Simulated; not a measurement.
# KCuF3, r2SCAN50: a self-consistent calculation at fixed positions

Program: an electronic-structure code (development build), plane waves with its own PAW datasets. The cell is a known structure type with other elements put in, at an estimated volume. It was generated, and needn't be a real material.

## Input

Lengths are in Å, energies in eV and positions fractional. Keys for the starting density, mixing and convergence are left out.

```yaml
crystal:
  lattice:
    - [3.943318, 0.0, 0.0]
    - [0.0, 3.943318, 0.0]
    - [0.0, 0.0, 3.943318]
  atoms:
    - { symbol: K, position: [0.5, 0.5, 0.5] }
    - { symbol: Cu, position: [0.0, 0.0, 0.0], spin: 1.0 }
    - { symbol: F, position: [0.5, 0.0, 0.0] }
    - { symbol: F, position: [0.0, 0.5, 0.0] }
    - { symbol: F, position: [0.0, 0.0, 0.5] }
kpoints:
  mp_grid: { grid: [5, 5, 5], shift: [0, 0, 0] }
magnetization:
  spin_polarized: true
scf:
  occupations: { method: fermi_dirac }
hamiltonian:
  pseudopotentials: { kind: paw }
  xc: r2scan50
basis:
  ecutwfc: 500
```

## Result

- Free energy: -10600.5487 eV per cell, -2120.1097 eV per atom (its zero depends on the PAW datasets)
- Energy extrapolated to zero smearing: -10600.5487 eV per cell
- Valence electrons: 49
- k-points at the start of the run: 10
- Spin: collinear
- Total spin moment of the cell: about 1.0 μB

Electrons near each atom are the smooth valence density's integral over a sphere (radii in Å: K 1.40, Cu 1.40, F 0.96). The spheres may overlap, only waves up to 11 Å⁻¹ are summed, and the values aren't ionic charges. The spin moments are the program's own, from other spheres that don't overlap.

| Atom | Electrons | Spin moment, μB |
|---|---|---|
| K 1 | 7.84 | 0.00 |
| Cu 2 | 18.87 | 0.92 |
| F 3 | 6.83 | 0.01 |
| F 4 | 6.83 | 0.05 |
| F 5 | 6.83 | 0.01 |

Long-wave Fourier components of the smooth valence density, as the integral over the cell of the density times exp(-iG·r), in electrons:

| h k l | d, Å | Re | Im |
|---|---|---|---|
| 0 0 1 | 3.943 | 15.8 | 0.00 |
| 0 1 0 | 3.943 | 15.9 | 0.00 |
| 1 0 0 | 3.943 | 15.8 | 0.00 |
| 0 1 1 | 2.788 | 13.3 | 0.00 |
| 0 1 -1 | 2.788 | 13.3 | 0.00 |
| 1 0 1 | 2.788 | 13.2 | 0.00 |
| 1 0 -1 | 2.788 | 13.2 | 0.00 |
| 1 1 0 | 2.788 | 13.3 | 0.00 |
| 1 -1 0 | 2.788 | 13.3 | 0.00 |
| 1 1 1 | 2.277 | -4.96 | 0.00 |
| 1 1 -1 | 2.277 | -4.96 | 0.00 |
| 1 -1 1 | 2.277 | -4.96 | 0.00 |
| 1 -1 -1 | 2.277 | -4.96 | 0.00 |
| 0 0 2 | 1.972 | 26.0 | 0.00 |

This state isn't known to be the ground state.
